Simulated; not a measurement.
# Pb4Pd2, PBE0: a self-consistent calculation at fixed positions

Program: an electronic-structure code (development build), plane waves with its own PAW datasets. The cell is strained, with displaced atoms. It was generated, and needn't be a real material.

## Input

Lengths are in Å, energies in eV and positions fractional. Keys for the starting density, mixing and convergence are left out.

```yaml
crystal:
  lattice:
    - [-3.400276, 3.454925, 2.800934]
    - [3.490414, -3.563303, 3.034027]
    - [3.292913, 3.45594, -2.928188]
  atoms:
    - { symbol: Pb, position: [0.691539, 0.162197, 0.822913] }
    - { symbol: Pb, position: [0.138215, 0.324441, 0.465859] }
    - { symbol: Pb, position: [0.342271, 0.834966, 0.153224] }
    - { symbol: Pb, position: [0.856076, 0.64135, 0.487284] }
    - { symbol: Pd, position: [0.205139, 0.227787, 0.009769] }
    - { symbol: Pd, position: [0.751372, 0.738943, 0.984429] }
kpoints:
  mp_grid: { grid: [3, 2, 2], shift: [0, 0, 0] }
magnetization:
  spin_polarized: false
scf:
  occupations: { method: gaussian, width: 0.0165 }
hamiltonian:
  pseudopotentials: { kind: paw }
  xc: pbe0
basis:
  ecutwfc: 420
```

## Result

The hybrid ran on the mesh above. Its free energy and density were then corrected to a 4×4×4 mesh, by adding the change that a PBE run showed between the two meshes.

- Free energy: -61578.3637 eV per cell, -10263.0606 eV per atom (its zero depends on the PAW datasets)
- Valence electrons: 92
- k-points at the start of the run: 8
- Spin: not polarised

Electrons near each atom are the smooth valence density's integral over a sphere (radii in Å: Pb 1.40, Pd 1.40). The spheres may overlap, only waves up to 11 Å⁻¹ are summed, and the values aren't ionic charges.

| Atom | Electrons |
|---|---|
| Pb 1 | 12.06 |
| Pb 2 | 12.09 |
| Pb 3 | 12.02 |
| Pb 4 | 12.02 |
| Pd 5 | 17.44 |
| Pd 6 | 17.35 |

Long-wave Fourier components of the smooth valence density, as the integral over the cell of the density times exp(-iG·r), in electrons:

| h k l | d, Å | Re | Im |
|---|---|---|---|
| 1 -1 0 | 4.913 | 15.5 | 2.85 |
| 0 0 1 | 4.765 | 19.8 | -1.74 |
| 0 1 -1 | 4.536 | 5.93 | 0.46 |
| 0 1 0 | 4.487 | 0.53 | -1.00 |
| 1 0 0 | 4.377 | 7.80 | 1.78 |
| 1 0 -1 | 4.356 | 5.50 | 0.34 |
| 1 -1 1 | 3.452 | 12.1 | 1.45 |
| 1 -1 -1 | 3.389 | 11.7 | 3.25 |
| 1 1 -1 | 2.915 | 7.28 | -7.70 |
| 1 -2 1 | 2.802 | 18.9 | -0.93 |
| 1 -2 0 | 2.774 | -22.4 | 3.65 |
| 0 1 -2 | 2.716 | -17.6 | 3.78 |
| 2 -1 0 | 2.696 | 22.7 | -1.09 |
| 0 1 1 | 2.684 | 18.4 | 2.61 |

This state isn't known to be the ground state.
